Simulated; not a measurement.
# S4Nb2Sn2, r2SCAN: a self-consistent calculation at fixed positions

Program: an electronic-structure code (development build), plane waves with its own PAW datasets. The cell is a slab in vacuum. It was generated, and needn't be a real material.

## Input

Lengths are in Å, energies in eV and positions fractional. Keys for the starting density, mixing and convergence are left out.

```yaml
crystal:
  lattice:
    - [17.58851, 0.0, 0.0]
    - [0.939833, 5.662246, 0.0]
    - [0.0, 0.0, 18.48305889]
  atoms:
    - { symbol: S, position: [0.164132, 0.319893, 0.50772243] }
    - { symbol: S, position: [0.65817, 0.076126, 0.45988059] }
    - { symbol: S, position: [0.347698, 0.222243, 0.49075292] }
    - { symbol: S, position: [0.856262, 0.469509, 0.53553438] }
    - { symbol: Nb, position: [0.261389, 0.592805, 0.50395739] }
    - { symbol: Nb, position: [0.761471, 0.194325, 0.54011941] }
    - { symbol: Sn, position: [0.00912, 0.401232, 0.51742019] }
    - { symbol: Sn, position: [0.508073, 0.153926, 0.47206205] }
kpoints:
  mp_grid: { grid: [1, 3, 1], shift: [0.0, 0.5, 0.0] }
magnetization:
  spin_polarized: false
scf:
  occupations: { method: fermi_dirac }
  lower_state_search: "off"
hamiltonian:
  pseudopotentials: { kind: paw }
  xc: r2scan
efield:
  axis: 3
  dipole_correction: true
basis:
  ecutwfc: 500
```

## Result

- Free energy: -24817.5293 eV per cell, -3102.1912 eV per atom (its zero depends on the PAW datasets)
- Energy extrapolated to zero smearing: -24817.2726 eV per cell
- Valence electrons: 78
- k-points at the start of the run: 2
- Spin: not polarised

Electrons near each atom are the smooth valence density's integral over a sphere (radii in Å: S 1.32, Nb 1.40, Sn 1.40). The spheres may overlap, only waves up to 11 Å⁻¹ are summed, and the values aren't ionic charges.

| Atom | Electrons |
|---|---|
| S 1 | 5.19 |
| S 2 | 5.20 |
| S 3 | 5.21 |
| S 4 | 5.21 |
| Nb 5 | 11.00 |
| Nb 6 | 10.94 |
| Sn 7 | 11.95 |
| Sn 8 | 11.94 |

Long-wave Fourier components of the smooth valence density, as its integral over the cell times exp(-iG·r), in electrons:

| h k l | d, Å | Re | Im |
|---|---|---|---|
| 0 0 1 | 18.483 | -75.3 | 2.30 |
| 1 0 0 | 17.351 | 0.08 | -0.36 |
| 1 0 1 | 12.650 | -2.50 | 6.87 |
| 1 0 -1 | 12.650 | 2.13 | -4.93 |
| 0 0 2 | 9.242 | 67.9 | -4.19 |
| 2 0 0 | 8.676 | -5.94 | 1.24 |
| 1 0 2 | 8.157 | 4.69 | -13.6 |
| 1 0 -2 | 8.157 | -3.74 | 8.35 |
| 2 0 1 | 7.854 | 3.05 | -4.77 |
| 2 0 -1 | 7.854 | 7.92 | 2.37 |
| 2 0 2 | 6.325 | 0.12 | 7.66 |
| 2 0 -2 | 6.325 | -8.64 | -5.51 |
| 0 0 3 | 6.161 | -57.3 | 5.43 |
| 1 0 3 | 5.806 | -6.33 | 19.4 |

This state isn't known to be the ground state.
